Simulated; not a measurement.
# Lu3InN, a composed functional: a self-consistent calculation at fixed positions

Program: an electronic-structure code (development build), plane waves with its own PAW datasets. The cell is a crystal's, with a point defect. It was generated, and needn't be a real material.

## Input

Lengths are in Å, energies in eV and positions fractional. Keys for the starting density, mixing and convergence are left out.

```yaml
crystal:
  lattice:
    - [4.63558, -0.061642, -0.060204]
    - [-0.061642, 4.780739, 0.060623]
    - [-0.060204, 0.060623, 4.468557]
  atoms:
    - { symbol: Lu, position: [0.960523, 0.016651, 0.999186] }
    - { symbol: Lu, position: [0.530942, 0.536819, 0.001521] }
    - { symbol: In, position: [0.013894, 0.477712, 0.461555] }
    - { symbol: Lu, position: [0.481475, 0.028422, 0.469084] }
    - { symbol: "N", position: [0.490191, 0.494234, 0.546384] }
kpoints:
  mp_grid: { grid: [4, 4, 4], shift: [0.0, 0.5, 0.5] }
magnetization:
  spin_polarized: false
scf:
  occupations: { method: methfessel_paxton, width: 0.1712 }
  lower_state_search: "off"
hamiltonian:
  pseudopotentials: { kind: paw }
  xc:
    exchange: { pbe: { weight: 1.0, kappa: 0.638, mu: 0.1961 } }
    correlation: lda
basis:
  ecutwfc: 420
```

## Result

- Free energy: -50354.2292 eV per cell, -10070.8458 eV per atom (its zero depends on the PAW datasets)
- Energy extrapolated to zero smearing: -50354.2278 eV per cell
- Valence electrons: 93
- k-points at the start of the run: 32
- Spin: not polarised

Electrons near each atom are the smooth valence density's integral over a sphere (radii in Å: Lu 1.40, In 1.40, N 1.02). The spheres may overlap, only waves up to 11 Å⁻¹ are summed, and the values aren't ionic charges.

| Atom | Electrons |
|---|---|
| Lu 1 | 23.06 |
| Lu 2 | 23.27 |
| In 3 | 11.72 |
| Lu 4 | 23.11 |
| N 5 | 4.96 |

Long-wave Fourier components of the smooth valence density, as its integral over the cell times exp(-iG·r), in electrons:

| h k l | d, Å | Re | Im |
|---|---|---|---|
| 0 1 0 | 4.778 | 6.68 | -2.73 |
| 1 0 0 | 4.633 | -15.2 | 5.63 |
| 0 0 1 | 4.466 | 7.30 | -5.29 |
| 1 -1 0 | 3.370 | 13.6 | 3.62 |
| 0 1 1 | 3.306 | -6.52 | 4.36 |
| 1 1 0 | 3.284 | 11.8 | -3.84 |
| 1 0 -1 | 3.258 | 13.4 | 10.2 |
| 0 1 -1 | 3.222 | -4.85 | 8.92 |
| 1 0 1 | 3.175 | 12.3 | 11.3 |
| 1 -1 -1 | 2.739 | 50.8 | 3.74 |
| 1 1 -1 | 2.647 | 49.2 | -10.7 |
| 1 1 1 | 2.645 | 49.1 | 0.32 |
| 1 -1 1 | 2.643 | 48.3 | 14.4 |
| 0 2 0 | 2.389 | 50.0 | -13.0 |

This state isn't known to be the ground state.
